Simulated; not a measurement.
# CsCdCl3, r2SCAN: a self-consistent calculation at fixed positions

Program: an electronic-structure code (development build), plane waves with its own PAW datasets. The cell matches entry 1010123 of the Crystallography Open Database, at 0.999 times its volume per atom.

## Input

Lengths are in Å, energies in eV and positions fractional. Keys for the starting density, mixing and convergence are left out.

```yaml
crystal:
  lattice:
    - [5.198041, 0.0, 0.0]
    - [0.0, 5.198041, 0.0]
    - [0.0, 0.0, 5.198041]
  atoms:
    - { symbol: Cs, position: [0.0, 0.0, 0.0] }
    - { symbol: Cd, position: [0.5, 0.5, 0.5] }
    - { symbol: Cl, position: [0.0, 0.5, 0.5] }
    - { symbol: Cl, position: [0.5, 0.0, 0.5] }
    - { symbol: Cl, position: [0.5, 0.5, 0.0] }
kpoints:
  mp_grid: { grid: [4, 4, 4], shift: [0.5, 0.5, 0.5] }
magnetization:
  spin_polarized: false
scf:
  occupations: { method: gaussian, width: 0.0128 }
  lower_state_search: "off"
hamiltonian:
  pseudopotentials: { kind: paw }
  xc: r2scan
basis:
  ecutwfc: 500
```

## Result

- Free energy: -17213.6153 eV per cell, -3442.7231 eV per atom (its zero depends on the PAW datasets)
- Energy extrapolated to zero smearing: -17213.6153 eV per cell
- Valence electrons: 50
- k-points at the start of the run: 4
- Spin: not polarised

Electrons near each atom are the smooth valence density's integral over a sphere (radii in Å: Cs 1.40, Cd 1.40, Cl 1.28). The spheres may overlap, only waves up to 11 Å⁻¹ are summed, and the values aren't ionic charges.

| Atom | Electrons |
|---|---|
| Cs 1 | 6.68 |
| Cd 2 | 18.59 |
| Cl 3 | 6.26 |
| Cl 4 | 6.26 |
| Cl 5 | 6.26 |

Long-wave Fourier components of the smooth valence density, as its integral over the cell times exp(-iG·r), in electrons:

| h k l | d, Å | Re | Im |
|---|---|---|---|
| 0 0 1 | 5.198 | -16.7 | 0.00 |
| 0 1 0 | 5.198 | -16.7 | 0.00 |
| 1 0 0 | 5.198 | -16.7 | 0.00 |
| 0 1 1 | 3.676 | 14.7 | 0.00 |
| 0 1 -1 | 3.676 | 14.7 | 0.00 |
| 1 0 1 | 3.676 | 14.7 | 0.00 |
| 1 0 -1 | 3.676 | 14.7 | 0.00 |
| 1 1 0 | 3.676 | 14.7 | 0.00 |
| 1 -1 0 | 3.676 | 14.7 | 0.00 |
| 1 1 1 | 3.001 | 0.16 | 0.00 |
| 1 1 -1 | 3.001 | 0.16 | 0.00 |
| 1 -1 1 | 3.001 | 0.16 | 0.00 |
| 1 -1 -1 | 3.001 | 0.16 | 0.00 |
| 0 0 2 | 2.599 | 22.5 | 0.00 |

This state isn't known to be the ground state.
